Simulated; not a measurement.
# Hg4Cu2Hf2, PBE: a self-consistent calculation at fixed positions

Program: an electronic-structure code (development build), plane waves with its own PAW datasets. The cell is strained, with displaced atoms. It was generated, and needn't be a real material.

## Input

Lengths are in Å, energies in eV and positions fractional. Keys for the starting density, mixing and convergence are left out.

```yaml
crystal:
  lattice:
    - [-3.370446, -0.041941, 3.483724]
    - [3.367883, -0.026615, 3.481161]
    - [0.015326, 6.951661, -0.068556]
  atoms:
    - { symbol: Hg, position: [0.002065, 0.993409, 0.99771] }
    - { symbol: Hg, position: [0.50668, 0.493145, 0.504396] }
    - { symbol: Hg, position: [0.001221, 0.49817, 0.747828] }
    - { symbol: Hg, position: [0.496257, 0.002727, 0.247746] }
    - { symbol: Cu, position: [0.99849, 0.000205, 0.496503] }
    - { symbol: Cu, position: [0.49126, 0.514295, 0.004799] }
    - { symbol: Hf, position: [0.001004, 0.48723, 0.245624] }
    - { symbol: Hf, position: [0.496235, 0.99219, 0.751159] }
kpoints:
  mp_grid: { grid: [4, 4, 3], shift: [0.5, 0.0, 0.5] }
magnetization:
  spin_polarized: false
scf:
  occupations: { method: fermi_dirac }
  lower_state_search: "off"
hamiltonian:
  pseudopotentials: { kind: paw }
  xc: pbe
basis:
  ecutwfc: 420
```

## Result

- Free energy: -99945.6293 eV per cell, -12493.2037 eV per atom (its zero depends on the PAW datasets)
- Energy extrapolated to zero smearing: -99945.5630 eV per cell
- Valence electrons: 170
- k-points at the start of the run: 24
- Spin: not polarised

Electrons near each atom are the smooth valence density's integral over a sphere (radii in Å: Hg 1.40, Cu 1.40, Hf 1.40). The spheres may overlap, only waves up to 11 Å⁻¹ are summed, and the values aren't ionic charges.

| Atom | Electrons |
|---|---|
| Hg 1 | 18.72 |
| Hg 2 | 18.70 |
| Hg 3 | 18.56 |
| Hg 4 | 18.55 |
| Cu 5 | 18.34 |
| Cu 6 | 18.36 |
| Hf 7 | 23.70 |
| Hf 8 | 23.70 |

Long-wave Fourier components of the smooth valence density, as its integral over the cell times exp(-iG·r), in electrons:

| h k l | d, Å | Re | Im |
|---|---|---|---|
| 0 0 1 | 6.951 | 0.83 | -0.17 |
| 1 0 0 | 4.844 | 0.04 | -1.46 |
| 0 1 0 | 4.841 | 0.11 | 0.33 |
| 1 0 -1 | 4.006 | -2.22 | 8.28 |
| 0 1 -1 | 3.992 | 0.54 | -7.25 |
| 0 1 1 | 3.953 | -4.82 | 12.6 |
| 1 0 1 | 3.943 | -2.17 | -12.0 |
| 1 1 0 | 3.482 | -6.71 | -2.94 |
| 0 0 2 | 3.475 | -6.79 | -2.17 |
| 1 -1 0 | 3.369 | -6.58 | 2.28 |
| 1 1 -1 | 3.138 | -0.57 | -0.09 |
| 1 1 1 | 3.089 | -0.70 | -0.57 |
| 1 -1 -1 | 3.037 | -1.16 | 2.69 |
| 1 -1 1 | 3.026 | -0.32 | 2.07 |

This state isn't known to be the ground state.
